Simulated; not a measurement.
# S6Ba2Ag2Tb2, PBE: a self-consistent calculation at fixed positions

Program: an electronic-structure code (development build), plane waves with its own PAW datasets. The cell is a known structure type with other elements put in, then strained and with its atoms displaced. It was generated, and needn't be a real material.

## Input

Lengths are in Å, energies in eV and positions fractional. Keys for the starting density, mixing and convergence are left out.

```yaml
crystal:
  lattice:
    - [0.087793, 4.151545, -0.030657]
    - [8.869503, -1.886144, -0.048351]
    - [2.062878, 0.105855, -8.607659]
  atoms:
    - { symbol: S, position: [0.483827, 0.004326, 0.507364] }
    - { symbol: S, position: [0.739157, 0.355616, 0.687199] }
    - { symbol: S, position: [0.286426, 0.656075, 0.272948] }
    - { symbol: S, position: [0.040998, 0.020031, 0.958521] }
    - { symbol: S, position: [0.25709, 0.646698, 0.86274] }
    - { symbol: S, position: [0.600722, 0.368609, 0.141578] }
    - { symbol: Ba, position: [0.097669, 0.240421, 0.434979] }
    - { symbol: Ba, position: [0.872145, 0.733045, 0.603865] }
    - { symbol: Ag, position: [0.571632, 0.019217, 0.785367] }
    - { symbol: Ag, position: [0.501435, 0.989791, 0.198049] }
    - { symbol: Tb, position: [0.196488, 0.321107, 0.915114] }
    - { symbol: Tb, position: [0.874351, 0.670064, 0.090179] }
kpoints:
  mp_grid: { grid: [5, 2, 2], shift: [0.5, 0.5, 0.5] }
magnetization:
  spin_polarized: false
scf:
  occupations: { method: fermi_dirac }
  lower_state_search: "off"
hamiltonian:
  pseudopotentials: { kind: paw }
  xc: pbe
basis:
  ecutwfc: 420
```

## Result

- Free energy: -52386.8490 eV per cell, -4365.5707 eV per atom (its zero depends on the PAW datasets)
- Energy extrapolated to zero smearing: -52386.0008 eV per cell
- Valence electrons: 132
- k-points at the start of the run: 10
- Spin: not polarised

Electrons near each atom are the smooth valence density's integral over a sphere (radii in Å: S 1.32, Ba 1.40, Ag 1.40, Tb 1.40). The spheres may overlap, only waves up to 11 Å⁻¹ are summed, and the values aren't ionic charges.

| Atom | Electrons |
|---|---|
| S 1 | 5.39 |
| S 2 | 5.29 |
| S 3 | 5.38 |
| S 4 | 5.33 |
| S 5 | 5.38 |
| S 6 | 5.32 |
| Ba 7 | 7.39 |
| Ba 8 | 7.37 |
| Ag 9 | 18.00 |
| Ag 10 | 17.81 |
| Tb 11 | 16.80 |
| Tb 12 | 16.95 |

Long-wave Fourier components of the smooth valence density, as its integral over the cell times exp(-iG·r), in electrons:

| h k l | d, Å | Re | Im |
|---|---|---|---|
| 0 1 0 | 8.649 | 16.7 | -1.77 |
| 0 0 1 | 8.592 | 29.0 | 3.02 |
| 0 1 1 | 6.989 | 6.64 | 3.28 |
| 0 1 -1 | 5.475 | -18.7 | -1.14 |
| 0 2 0 | 4.324 | 6.41 | -5.45 |
| 0 2 1 | 4.298 | -4.64 | -1.19 |
| 0 0 2 | 4.296 | -8.39 | -4.57 |
| 0 1 2 | 4.277 | 5.26 | -1.88 |
| 1 0 0 | 4.069 | -10.7 | 1.20 |
| 1 -1 0 | 4.000 | -16.9 | 0.25 |
| 1 0 1 | 3.782 | 3.40 | -1.98 |
| 1 -1 -1 | 3.685 | 16.5 | -4.08 |
| 1 0 -1 | 3.581 | 3.00 | -6.00 |
| 1 -1 1 | 3.570 | -5.68 | 0.04 |

This state isn't known to be the ground state.
